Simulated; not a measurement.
# Ba2AuO3Mn3Rh3As3, PBE: a self-consistent calculation at fixed positions

Program: an electronic-structure code (development build), plane waves with its own PAW datasets. The cell is a stack of two films. It was generated, and needn't be a real material.

## Input

Lengths are in Å, energies in eV and positions fractional. Keys for the starting density, mixing and convergence are left out.

```yaml
crystal:
  lattice:
    - [6.916098, -0.007411, -0.011226]
    - [-0.520144, 3.78155, 0.009837]
    - [-0.017107, 0.025378, 10.62931]
  atoms:
    - { symbol: Ba, position: [0.744277, 0.141645, 0.100875] }
    - { symbol: Ba, position: [0.276062, 0.397327, 0.224914] }
    - { symbol: Au, position: [0.915602, 0.793877, 0.358031] }
    - { symbol: O, position: [0.02657, 0.827199, 0.158257] }
    - { symbol: O, position: [0.394483, 0.025962, 0.04132] }
    - { symbol: O, position: [0.614339, 0.64096, 0.302917] }
    - { symbol: Mn, position: [0.36113, 0.778995, 0.668685] }
    - { symbol: Mn, position: [0.834332, 0.763217, 0.595302] }
    - { symbol: Mn, position: [0.724137, 0.749106, 0.893648] }
    - { symbol: Rh, position: [0.513167, 0.240348, 0.529837] }
    - { symbol: Rh, position: [0.018452, 0.326888, 0.763227] }
    - { symbol: Rh, position: [0.403173, 0.256578, 0.86104] }
    - { symbol: As, position: [0.126646, 0.78346, 0.889755] }
    - { symbol: As, position: [0.133479, 0.293062, 0.553293] }
    - { symbol: As, position: [0.657322, 0.275051, 0.729684] }
kpoints:
  mp_grid: { grid: [3, 5, 2], shift: [0.5, 0.5, 0.0] }
magnetization:
  spin_polarized: false
scf:
  occupations: { method: fermi_dirac }
  lower_state_search: "off"
hamiltonian:
  pseudopotentials: { kind: paw }
  xc: pbe
basis:
  ecutwfc: 420
```

## Result

- Free energy: -72219.0073 eV per cell, -4814.6005 eV per atom (its zero depends on the PAW datasets)
- Energy extrapolated to zero smearing: -72218.5973 eV per cell
- Valence electrons: 198
- k-points at the start of the run: 16
- Spin: not polarised

Electrons near each atom are the smooth valence density's integral over a sphere (radii in Å: Ba 1.40, Au 1.40, O 0.95, Mn 1.40, Rh 1.40, As 1.40). The spheres may overlap, only waves up to 11 Å⁻¹ are summed, and the values aren't ionic charges.

| Atom | Electrons |
|---|---|
| Ba 1 | 7.51 |
| Ba 2 | 7.43 |
| Au 3 | 17.78 |
| O 4 | 5.55 |
| O 5 | 5.55 |
| O 6 | 5.48 |
| Mn 7 | 14.35 |
| Mn 8 | 14.22 |
| Mn 9 | 14.30 |
| Rh 10 | 16.14 |
| Rh 11 | 16.49 |
| Rh 12 | 16.42 |
| As 13 | 14.18 |
| As 14 | 14.05 |
| As 15 | 14.64 |

Long-wave Fourier components of the smooth valence density, as its integral over the cell times exp(-iG·r), in electrons:

| h k l | d, Å | Re | Im |
|---|---|---|---|
| 0 0 1 | 10.629 | -12.0 | 49.3 |
| 1 0 0 | 6.851 | 4.45 | 5.23 |
| 1 0 -1 | 5.765 | -10.8 | 4.17 |
| 1 0 1 | 5.752 | 1.48 | -16.1 |
| 0 0 2 | 5.315 | -12.1 | 4.77 |
| 1 0 -2 | 4.204 | -2.99 | -10.7 |
| 1 0 2 | 4.194 | -12.5 | 5.27 |
| 0 1 0 | 3.781 | 2.02 | 1.83 |
| 0 1 1 | 3.568 | 26.6 | 0.13 |
| 0 1 -1 | 3.557 | -10.8 | 12.1 |
| 0 0 3 | 3.543 | -10.8 | 22.5 |
| 1 -1 0 | 3.521 | 16.8 | -25.9 |
| 2 0 0 | 3.425 | 8.18 | 2.66 |
| 1 -1 -1 | 3.348 | -8.66 | 14.0 |

This state isn't known to be the ground state.
